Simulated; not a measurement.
# Cd2Gd, PBE: a self-consistent calculation at fixed positions

Program: an electronic-structure code (development build), plane waves with its own PAW datasets. The cell is a known structure type with other elements put in, at an estimated volume. It was generated, and needn't be a real material.

## Input

Lengths are in Å, energies in eV and positions fractional. Keys for the starting density, mixing and convergence are left out.

```yaml
crystal:
  lattice:
    - [0.0, 4.534176, 0.0]
    - [4.534176, 0.0, 0.0]
    - [2.267088, 2.267088, -5.476343]
  atoms:
    - { symbol: Cd, position: [0.75, 0.25, 0.5] }
    - { symbol: Cd, position: [0.25, 0.75, 0.5] }
    - { symbol: Gd, position: [0.0, 0.0, 0.0] }
kpoints:
  mp_grid: { grid: [4, 4, 4], shift: [0.0, 0.0, 0.0] }
magnetization:
  spin_polarized: false
scf:
  occupations: { method: fermi_dirac }
  lower_state_search: "off"
hamiltonian:
  pseudopotentials: { kind: paw }
  xc: pbe
basis:
  ecutwfc: 420
```

## Result

- Free energy: -25834.0492 eV per cell, -8611.3497 eV per atom (its zero depends on the PAW datasets)
- Energy extrapolated to zero smearing: -25833.5575 eV per cell
- Valence electrons: 58
- k-points at the start of the run: 13
- Spin: not polarised

Electrons near each atom are the smooth valence density's integral over a sphere (radii in Å: Cd 1.40, Gd 1.40). The spheres may overlap, only waves up to 11 Å⁻¹ are summed, and the values aren't ionic charges.

| Atom | Electrons |
|---|---|
| Cd 1 | 18.65 |
| Cd 2 | 18.65 |
| Gd 3 | 15.71 |

Long-wave Fourier components of the smooth valence density, as its integral over the cell times exp(-iG·r), in electrons:

| h k l | d, Å | Re | Im |
|---|---|---|---|
| 0 0 1 | 5.476 | -20.3 | 0.00 |
| 0 1 0 | 4.189 | 13.1 | 0.00 |
| 0 1 1 | 4.189 | 13.1 | 0.00 |
| 1 0 0 | 4.189 | 13.1 | 0.00 |
| 1 0 1 | 4.189 | 13.1 | 0.00 |
| 1 1 1 | 3.206 | -16.9 | 0.00 |
| 1 -1 0 | 3.206 | -16.9 | 0.00 |
| 0 1 2 | 2.844 | 10.1 | 0.00 |
| 0 1 -1 | 2.844 | 10.1 | 0.00 |
| 1 0 2 | 2.844 | 10.1 | 0.00 |
| 1 0 -1 | 2.844 | 10.1 | 0.00 |
| 1 1 0 | 2.767 | 35.2 | 0.00 |
| 1 1 2 | 2.767 | 35.2 | 0.00 |
| 1 -1 1 | 2.767 | 35.2 | 0.00 |

This state isn't known to be the ground state.
